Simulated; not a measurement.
# Mo4B4Co4, r2SCAN: a self-consistent calculation at fixed positions

Program: an electronic-structure code (development build), plane waves with its own PAW datasets. The cell is strained, with displaced atoms. It was generated, and needn't be a real material.

## Input

Lengths are in Å, energies in eV and positions fractional. Keys for the starting density, mixing and convergence are left out.

```yaml
crystal:
  lattice:
    - [5.770981, 0.00686, 0.000988]
    - [0.003862, 3.244376, -0.004664]
    - [0.001142, -0.009573, 6.66636]
  atoms:
    - { symbol: Mo, position: [0.01115, 0.252758, 0.160449] }
    - { symbol: Mo, position: [0.466512, 0.776933, 0.682683] }
    - { symbol: Mo, position: [0.490593, 0.220681, 0.308589] }
    - { symbol: Mo, position: [0.971021, 0.701005, 0.825161] }
    - { symbol: B, position: [0.25795, 0.231148, 0.824612] }
    - { symbol: B, position: [0.229207, 0.785741, 0.339258] }
    - { symbol: B, position: [0.769944, 0.279475, 0.618929] }
    - { symbol: B, position: [0.722467, 0.750723, 0.125862] }
    - { symbol: Co, position: [0.179071, 0.22993, 0.570723] }
    - { symbol: Co, position: [0.395423, 0.797807, 0.039091] }
    - { symbol: Co, position: [0.652339, 0.214538, 0.947576] }
    - { symbol: Co, position: [0.847213, 0.744988, 0.452555] }
kpoints:
  mp_grid: { grid: [3, 6, 3], shift: [0.5, 0.0, 0.0] }
magnetization:
  spin_polarized: false
scf:
  occupations: { method: gaussian, width: 0.0693 }
  lower_state_search: "off"
hamiltonian:
  pseudopotentials: { kind: paw }
  xc: r2scan
basis:
  ecutwfc: 500
```

## Result

- Free energy: -41023.3844 eV per cell, -3418.6154 eV per atom (its zero depends on the PAW datasets)
- Energy extrapolated to zero smearing: -41023.3758 eV per cell
- Valence electrons: 136
- k-points at the start of the run: 28
- Spin: not polarised

Electrons near each atom are the smooth valence density's integral over a sphere (radii in Å: Mo 1.40, B 1.15, Co 1.39). The spheres may overlap, only waves up to 11 Å⁻¹ are summed, and the values aren't ionic charges.

| Atom | Electrons |
|---|---|
| Mo 1 | 12.82 |
| Mo 2 | 13.08 |
| Mo 3 | 13.01 |
| Mo 4 | 12.96 |
| B 5 | 3.52 |
| B 6 | 3.13 |
| B 7 | 3.07 |
| B 8 | 3.27 |
| Co 9 | 17.82 |
| Co 10 | 17.83 |
| Co 11 | 17.87 |
| Co 12 | 17.36 |

Long-wave Fourier components of the smooth valence density, as the integral over the cell of the density times exp(-iG·r), in electrons:

| h k l | d, Å | Re | Im |
|---|---|---|---|
| 0 0 1 | 6.666 | 3.30 | 3.77 |
| 1 0 0 | 5.771 | -5.51 | 0.05 |
| 1 0 1 | 4.364 | -13.0 | 6.01 |
| 1 0 -1 | 4.362 | -18.0 | 3.58 |
| 0 0 2 | 3.333 | 19.4 | -2.95 |
| 0 1 0 | 3.244 | 8.61 | -0.54 |
| 0 1 -1 | 2.921 | 9.42 | 0.36 |
| 0 1 1 | 2.914 | -3.11 | -2.79 |
| 1 0 2 | 2.887 | -23.9 | 4.98 |
| 1 0 -2 | 2.886 | 19.5 | 5.09 |
| 2 0 0 | 2.885 | 10.1 | 7.56 |
| 1 1 0 | 2.831 | -13.8 | -4.23 |
| 1 -1 0 | 2.825 | -4.03 | -2.09 |
| 2 0 1 | 2.648 | 19.5 | -7.66 |

This state isn't known to be the ground state. Spin polarisation was switched off, and a magnetic state may lie much lower.
